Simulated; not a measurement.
# Si2Mn2Gd2, PBE +U: a self-consistent calculation at fixed positions

Program: an electronic-structure code (development build), plane waves with its own PAW datasets. The cell is a known structure type with other elements put in, at an estimated volume. It was generated, and needn't be a real material.

## Input

Lengths are in Å, energies in eV and positions fractional. Keys for the starting density, mixing and convergence are left out.

```yaml
crystal:
  lattice:
    - [4.14686101, 0.0, 0.0]
    - [-2.073431, 3.59128728, 0.0]
    - [0.0, 0.0, 7.76726157]
  atoms:
    - { symbol: Si, position: [0.3333, 0.6667, 0.75], spin: 0.0 }
    - { symbol: Si, position: [0.6666, 0.3333, 0.25], spin: 0.0 }
    - { symbol: Mn, position: [0.3333, 0.6667, 0.25], spin: 4.5 }
    - { symbol: Mn, position: [0.6666, 0.3333, 0.75], spin: 4.5 }
    - { symbol: Gd, position: [0.0, 0.0, 0.0], spin: 7.0 }
    - { symbol: Gd, position: [0.0, 0.0, 0.5], spin: 7.0 }
kpoints:
  mp_grid: { grid: [5, 5, 3], shift: [0.0, 0.0, 0.0] }
magnetization:
  spin_polarized: true
scf:
  occupations: { method: fermi_dirac }
  lower_state_search: full
hamiltonian:
  pseudopotentials: { kind: paw }
  xc: pbe
  hubbard:
    projectors: all-electron-ortho-atomic
    sites:
      - { species: Gd, l: f, u_eff: 5.93 }
      - { species: Mn, l: d, u_eff: 5.12 }
basis:
  ecutwfc: 420
```

## Result

- Free energy: -27731.1677 eV per cell, -4621.8613 eV per atom (its zero depends on the PAW datasets)
- Energy extrapolated to zero smearing: -27731.1204 eV per cell
- Valence electrons: 74
- k-points at the start of the run: 38 (the crystal's symmetry wasn't imposed)
- Spin: collinear
- Total spin moment of the cell: about 15.1 μB

Electrons near each atom are the smooth valence density's integral over a sphere (radii in Å: Si 1.40, Mn 1.40, Gd 1.40). The spheres may overlap, only waves up to 11 Å⁻¹ are summed, and the values aren't ionic charges. The spin moments are the program's own, from other spheres that don't overlap.

| Atom | Electrons | Spin moment, μB |
|---|---|---|
| Si 1 | 3.64 | 0.03 |
| Si 2 | 3.64 | -0.11 |
| Mn 3 | 14.40 | 4.10 |
| Mn 4 | 14.41 | -4.05 |
| Gd 5 | 15.79 | 7.21 |
| Gd 6 | 15.79 | 7.21 |

Long-wave Fourier components of the smooth valence density, as its integral over the cell times exp(-iG·r), in electrons:

| h k l | d, Å | Re | Im |
|---|---|---|---|
| 0 0 2 | 3.884 | -2.31 | 0.00 |
| 0 1 0 | 3.591 | 10.8 | -0.02 |
| 1 -1 0 | 3.591 | 10.8 | -0.02 |
| 1 0 0 | 3.591 | 10.8 | 0.02 |
| 0 1 1 | 3.260 | 16.2 | -0.01 |
| 0 1 -1 | 3.260 | -16.2 | 0.01 |
| 1 -1 1 | 3.260 | 16.2 | 0.00 |
| 1 -1 -1 | 3.260 | -16.2 | 0.00 |
| 1 0 1 | 3.260 | -16.2 | -0.01 |
| 1 0 -1 | 3.260 | 16.2 | 0.01 |
| 0 1 2 | 2.637 | 28.5 | -0.01 |
| 0 1 -2 | 2.637 | 28.5 | -0.01 |
| 1 -1 2 | 2.637 | 28.5 | -0.01 |
| 1 -1 -2 | 2.637 | 28.5 | -0.01 |

This state isn't known to be the ground state.
